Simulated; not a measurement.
# Re4Si4, PBE: a self-consistent calculation at fixed positions

Program: an electronic-structure code (development build), plane waves with its own PAW datasets. The cell is strained, with displaced atoms. It was generated, and needn't be a real material.

## Input

Lengths are in Å, energies in eV and positions fractional. Keys for the starting density, mixing and convergence are left out.

```yaml
crystal:
  lattice:
    - [4.831651, -0.002373, -0.000119]
    - [-0.002373, 4.827135, -0.002041]
    - [-0.000119, -0.002041, 4.82696]
  atoms:
    - { symbol: Re, position: [0.136404, 0.134745, 0.163763] }
    - { symbol: Re, position: [0.373918, 0.848505, 0.619871] }
    - { symbol: Re, position: [0.643552, 0.359922, 0.866126] }
    - { symbol: Re, position: [0.870966, 0.639269, 0.377175] }
    - { symbol: Si, position: [0.845904, 0.855257, 0.837821] }
    - { symbol: Si, position: [0.670473, 0.173954, 0.353539] }
    - { symbol: Si, position: [0.355653, 0.657329, 0.155973] }
    - { symbol: Si, position: [0.173594, 0.33854, 0.667248] }
kpoints:
  mp_grid: { grid: [4, 4, 4], shift: [0.0, 0.5, 0.5] }
magnetization:
  spin_polarized: false
scf:
  occupations: { method: fermi_dirac }
  lower_state_search: "off"
hamiltonian:
  pseudopotentials: { kind: paw }
  xc: pbe
basis:
  ecutwfc: 420
```

## Result

- Free energy: -46017.4996 eV per cell, -5752.1875 eV per atom (its zero depends on the PAW datasets)
- Energy extrapolated to zero smearing: -46017.4082 eV per cell
- Valence electrons: 76
- k-points at the start of the run: 32
- Spin: not polarised

Electrons near each atom are the smooth valence density's integral over a sphere (radii in Å: Re 1.40, Si 1.40). The spheres may overlap, only waves up to 11 Å⁻¹ are summed, and the values aren't ionic charges.

| Atom | Electrons |
|---|---|
| Re 1 | 13.88 |
| Re 2 | 13.93 |
| Re 3 | 13.91 |
| Re 4 | 13.92 |
| Si 5 | 3.87 |
| Si 6 | 4.00 |
| Si 7 | 3.92 |
| Si 8 | 3.89 |

Long-wave Fourier components of the smooth valence density, as the integral over the cell of the density times exp(-iG·r), in electrons:

| h k l | d, Å | Re | Im |
|---|---|---|---|
| 1 0 0 | 4.832 | 0.07 | 0.56 |
| 0 1 0 | 4.827 | -0.43 | 0.44 |
| 0 0 1 | 4.827 | -3.17 | -1.25 |
| 1 -1 0 | 3.417 | -0.50 | -14.3 |
| 1 0 -1 | 3.415 | 1.58 | 17.1 |
| 1 0 1 | 3.415 | -2.61 | -14.8 |
| 0 1 -1 | 3.415 | 0.32 | -14.8 |
| 1 1 0 | 3.413 | 0.79 | -15.5 |
| 0 1 1 | 3.412 | -1.21 | -18.1 |
| 1 -1 1 | 2.789 | 7.70 | -11.7 |
| 1 -1 -1 | 2.788 | 8.94 | 11.0 |
| 1 1 -1 | 2.788 | 10.7 | -9.49 |
| 1 1 1 | 2.786 | 8.35 | 11.6 |
| 2 0 0 | 2.416 | -3.41 | 0.36 |

This state isn't known to be the ground state.
